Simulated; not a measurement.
# Co2Be2, r2SCAN: a self-consistent calculation at fixed positions

Program: an electronic-structure code (development build), plane waves with its own PAW datasets. The cell is a crystal's, with a point defect. It was generated, and needn't be a real material.

## Input

Lengths are in Å, energies in eV and positions fractional. Keys for the starting density, mixing and convergence are left out.

```yaml
crystal:
  lattice:
    - [5.170244, 0.195716, 0.043688]
    - [0.097858, 2.596706, 0.048136]
    - [0.021844, 0.048136, 2.677546]
  atoms:
    - { symbol: Co, position: [0.931688, 0.058915, 0.925428] }
    - { symbol: Be, position: [0.532447, 0.950855, 0.969395] }
    - { symbol: Be, position: [0.237342, 0.393016, 0.469878] }
    - { symbol: Co, position: [0.805584, 0.556431, 0.398972] }
kpoints:
  mp_grid: { grid: [4, 7, 7], shift: [0.5, 0.5, 0.0] }
magnetization:
  spin_polarized: false
scf:
  occupations: { method: gaussian, width: 0.0325 }
  lower_state_search: "off"
hamiltonian:
  pseudopotentials: { kind: paw }
  xc: r2scan
basis:
  ecutwfc: 500
```

## Result

- Free energy: -10444.9666 eV per cell, -2611.2417 eV per atom (its zero depends on the PAW datasets)
- Energy extrapolated to zero smearing: -10444.9645 eV per cell
- Valence electrons: 38
- k-points at the start of the run: 98
- Spin: not polarised

Electrons near each atom are the smooth valence density's integral over a sphere (radii in Å: Co 1.39, Be 1.31). The spheres may overlap, only waves up to 11 Å⁻¹ are summed, and the values aren't ionic charges.

| Atom | Electrons |
|---|---|
| Co 1 | 19.00 |
| Be 2 | 2.41 |
| Be 3 | 2.07 |
| Co 4 | 19.06 |

Long-wave Fourier components of the smooth valence density, as its integral over the cell times exp(-iG·r), in electrons:

| h k l | d, Å | Re | Im |
|---|---|---|---|
| 1 0 0 | 5.159 | 17.9 | 19.6 |
| 0 0 1 | 2.676 | 1.07 | -1.68 |
| 0 1 0 | 2.590 | 0.03 | -0.28 |
| 2 0 0 | 2.579 | -1.34 | 16.0 |
| 1 0 1 | 2.390 | 9.66 | -1.69 |
| 1 1 0 | 2.388 | 3.41 | -7.61 |
| 1 0 -1 | 2.361 | 1.60 | -6.15 |
| 1 -1 0 | 2.248 | 7.36 | -2.73 |
| 2 1 0 | 1.900 | 12.5 | -3.68 |
| 0 1 1 | 1.895 | 17.9 | 3.43 |
| 2 0 1 | 1.871 | 11.0 | 8.12 |
| 2 0 -1 | 1.844 | 10.2 | -5.21 |
| 0 1 -1 | 1.829 | 10.7 | -13.9 |
| 1 1 1 | 1.818 | 8.17 | 13.2 |

This state isn't known to be the ground state.
